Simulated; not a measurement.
# Sc4C4, PBE: a self-consistent calculation at fixed positions

Program: an electronic-structure code (development build), plane waves with its own PAW datasets. The cell is a known structure type with other elements put in, then strained and with its atoms displaced. It was generated, and needn't be a real material.

## Input

Lengths are in Å, energies in eV and positions fractional. Keys for the starting density, mixing and convergence are left out.

```yaml
crystal:
  lattice:
    - [-0.059293, 4.605046, 0.077084]
    - [3.466339, -0.046031, -0.021751]
    - [1.74194, 2.173814, -6.039638]
  atoms:
    - { symbol: Sc, position: [0.992447, 0.503795, 0.998162] }
    - { symbol: Sc, position: [0.53101, 0.998278, 0.001388] }
    - { symbol: Sc, position: [0.810719, 0.803117, 0.378954] }
    - { symbol: Sc, position: [0.200184, 0.192416, 0.622168] }
    - { symbol: C, position: [0.478456, 0.631525, 0.744962] }
    - { symbol: C, position: [0.807445, 0.629604, 0.752638] }
    - { symbol: C, position: [0.536451, 0.362735, 0.252753] }
    - { symbol: C, position: [0.186432, 0.36336, 0.250085] }
kpoints:
  mp_grid: { grid: [4, 5, 3], shift: [0.0, 0.5, 0.5] }
magnetization:
  spin_polarized: false
scf:
  occupations: { method: fermi_dirac }
  lower_state_search: "off"
hamiltonian:
  pseudopotentials: { kind: paw }
  xc: pbe
basis:
  ecutwfc: 420
```

## Result

- Free energy: -9548.8255 eV per cell, -1193.6032 eV per atom (its zero depends on the PAW datasets)
- Energy extrapolated to zero smearing: -9548.7727 eV per cell
- Valence electrons: 60
- k-points at the start of the run: 31
- Spin: not polarised

Electrons near each atom are the smooth valence density's integral over a sphere (radii in Å: Sc 1.40, C 1.06). The spheres may overlap, only waves up to 11 Å⁻¹ are summed, and the values aren't ionic charges.

| Atom | Electrons |
|---|---|
| Sc 1 | 10.47 |
| Sc 2 | 9.95 |
| Sc 3 | 9.82 |
| Sc 4 | 9.78 |
| C 5 | 3.95 |
| C 6 | 4.05 |
| C 7 | 3.91 |
| C 8 | 3.90 |

Long-wave Fourier components of the smooth valence density, as its integral over the cell times exp(-iG·r), in electrons:

| h k l | d, Å | Re | Im |
|---|---|---|---|
| 0 0 1 | 6.064 | 5.23 | 0.05 |
| 1 0 0 | 4.352 | 2.00 | 2.14 |
| 1 0 1 | 4.255 | 2.39 | 1.77 |
| 0 1 1 | 3.342 | -2.26 | 0.01 |
| 0 1 0 | 3.321 | -2.33 | 0.16 |
| 1 0 -1 | 3.090 | -7.76 | 1.99 |
| 0 0 2 | 3.032 | 3.81 | 0.06 |
| 1 0 2 | 2.987 | -8.89 | 2.12 |
| 1 -1 0 | 2.803 | 4.26 | 0.05 |
| 1 1 1 | 2.735 | 3.96 | 0.60 |
| 0 1 2 | 2.647 | -4.89 | -0.01 |
| 0 1 -1 | 2.616 | -3.97 | 0.27 |
| 1 -1 -1 | 2.574 | -19.2 | 0.82 |
| 1 -1 1 | 2.516 | -18.3 | 1.26 |

This state isn't known to be the ground state.
